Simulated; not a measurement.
# Cu4Sb8O16, RPBE: a self-consistent calculation at fixed positions

Program: an electronic-structure code (development build), plane waves with its own PAW datasets. The cell is a slab in vacuum. It was generated, and needn't be a real material.

## Input

Lengths are in Å, energies in eV and positions fractional. Keys for the starting density, mixing and convergence are left out.

```yaml
crystal:
  lattice:
    - [6.346319, 0.0, 0.0]
    - [1.430208, 6.355378, 0.0]
    - [0.0, 0.0, 21.653616]
  atoms:
    - { symbol: Cu, position: [0.16174, 0.17443, 0.119862], spin: 3.0 }
    - { symbol: Cu, position: [0.512496, 0.493774, 0.329809], spin: 3.0 }
    - { symbol: Cu, position: [0.066664, 0.016993, 0.007775], spin: -3.0 }
    - { symbol: Cu, position: [0.352686, 0.291158, 0.216777], spin: -3.0 }
    - { symbol: Sb, position: [0.933118, 0.598495, 0.045178] }
    - { symbol: Sb, position: [0.27971, 0.885607, 0.264123] }
    - { symbol: Sb, position: [0.738646, 0.066835, 0.157288] }
    - { symbol: Sb, position: [0.049006, 0.373743, 0.367907] }
    - { symbol: Sb, position: [0.342893, 0.693477, 0.116628] }
    - { symbol: Sb, position: [0.659617, 0.969252, 0.337361] }
    - { symbol: Sb, position: [0.534001, 0.150241, 0.018422] }
    - { symbol: Sb, position: [0.837551, 0.458191, 0.222874] }
    - { symbol: O, position: [0.199931, 0.616799, 0.209366] }
    - { symbol: O, position: [0.530054, 0.900588, 0.421974] }
    - { symbol: O, position: [0.758788, 0.961021, 0.048934] }
    - { symbol: O, position: [0.07036, 0.293188, 0.258177] }
    - { symbol: O, position: [0.166526, 0.75757, 0.032726] }
    - { symbol: O, position: [0.480682, 0.047971, 0.240112] }
    - { symbol: O, position: [0.582989, 0.353665, 0.181603] }
    - { symbol: O, position: [0.919606, 0.664007, 0.39052] }
    - { symbol: O, position: [0.196073, 0.419566, 0.076631] }
    - { symbol: O, position: [0.539585, 0.69975, 0.26986] }
    - { symbol: O, position: [0.898935, 0.30543, 0.141449] }
    - { symbol: O, position: [0.257007, 0.603318, 0.347125] }
    - { symbol: O, position: [0.148656, 0.94889, 0.159572] }
    - { symbol: O, position: [0.493338, 0.195641, 0.367464] }
    - { symbol: O, position: [0.464655, 0.042686, 0.097286] }
    - { symbol: O, position: [0.784732, 0.348218, 0.30969] }
kpoints:
  mp_grid: { grid: [3, 3, 1], shift: [0.0, 0.5, 0.0] }
magnetization:
  spin_polarized: true
scf:
  occupations: { method: fermi_dirac }
  lower_state_search: "off"
hamiltonian:
  pseudopotentials: { kind: paw }
  xc: rpbe
basis:
  ecutwfc: 420
```

## Result

- Free energy: -87543.0326 eV per cell, -3126.5369 eV per atom (its zero depends on the PAW datasets)
- Valence electrons: 292
- Spin: collinear

Electrons near each atom are the smooth valence density's integral over a sphere (radii in Å: Cu 1.40, Sb 1.40, O 0.95). The spheres may overlap, only waves up to 11 Å⁻¹ are summed, and the values aren't ionic charges. The spin moments are the program's own, from other spheres that don't overlap.

| Atom | Electrons | Spin moment, μB |
|---|---|---|
| Cu 1 | 20.13 | 0.25 |
| Cu 2 | 19.83 | 0.06 |
| Cu 3 | 18.75 | -0.01 |
| Cu 4 | 19.92 | -0.16 |
| Sb 5 | 13.27 | 0.01 |
| Sb 6 | 13.69 | 0.00 |
| Sb 7 | 13.23 | 0.00 |
| Sb 8 | 13.10 | 0.00 |
| Sb 9 | 13.03 | 0.00 |
| Sb 10 | 13.63 | 0.00 |
| Sb 11 | 13.66 | -0.01 |
| Sb 12 | 13.83 | 0.00 |
| O 13 | 5.56 | -0.02 |
| O 14 | 5.34 | -0.77 |
| O 15 | 5.81 | 0.00 |
| O 16 | 5.83 | -0.03 |
| O 17 | 5.79 | 0.00 |
| O 18 | 5.90 | -0.03 |
| O 19 | 5.84 | -0.03 |
| O 20 | 5.53 | -0.17 |
| O 21 | 5.74 | 0.03 |
| O 22 | 5.82 | 0.00 |
| O 23 | 5.84 | 0.05 |
| O 24 | 5.67 | -0.04 |
| O 25 | 5.77 | 0.05 |
| O 26 | 5.77 | -0.06 |
| O 27 | 5.77 | 0.04 |
| O 28 | 5.77 | 0.00 |

Long-wave Fourier components of the smooth valence density, as its integral over the cell times exp(-iG·r), in electrons:

| h k l | d, Å | Re | Im |
|---|---|---|---|
| 0 0 1 | 21.654 | 71.3 | -199 |
| 0 0 2 | 10.827 | -37.4 | -32.8 |
| 0 0 3 | 7.218 | 41.3 | -26.4 |
| 0 1 0 | 6.355 | 8.70 | -34.3 |
| 1 0 0 | 6.191 | -8.85 | -27.5 |
| 0 1 1 | 6.098 | 4.96 | -2.51 |
| 0 1 -1 | 6.098 | 62.7 | -25.9 |
| 1 0 1 | 5.953 | 7.95 | -0.95 |
| 1 0 -1 | 5.953 | 45.3 | -43.5 |
| 0 1 2 | 5.481 | 15.2 | -5.83 |
| 0 1 -2 | 5.481 | 51.2 | 42.4 |
| 0 0 4 | 5.413 | -5.98 | -33.9 |
| 1 0 2 | 5.375 | 10.2 | -16.6 |
| 1 0 -2 | 5.375 | 59.6 | 24.2 |

This state isn't known to be the ground state.
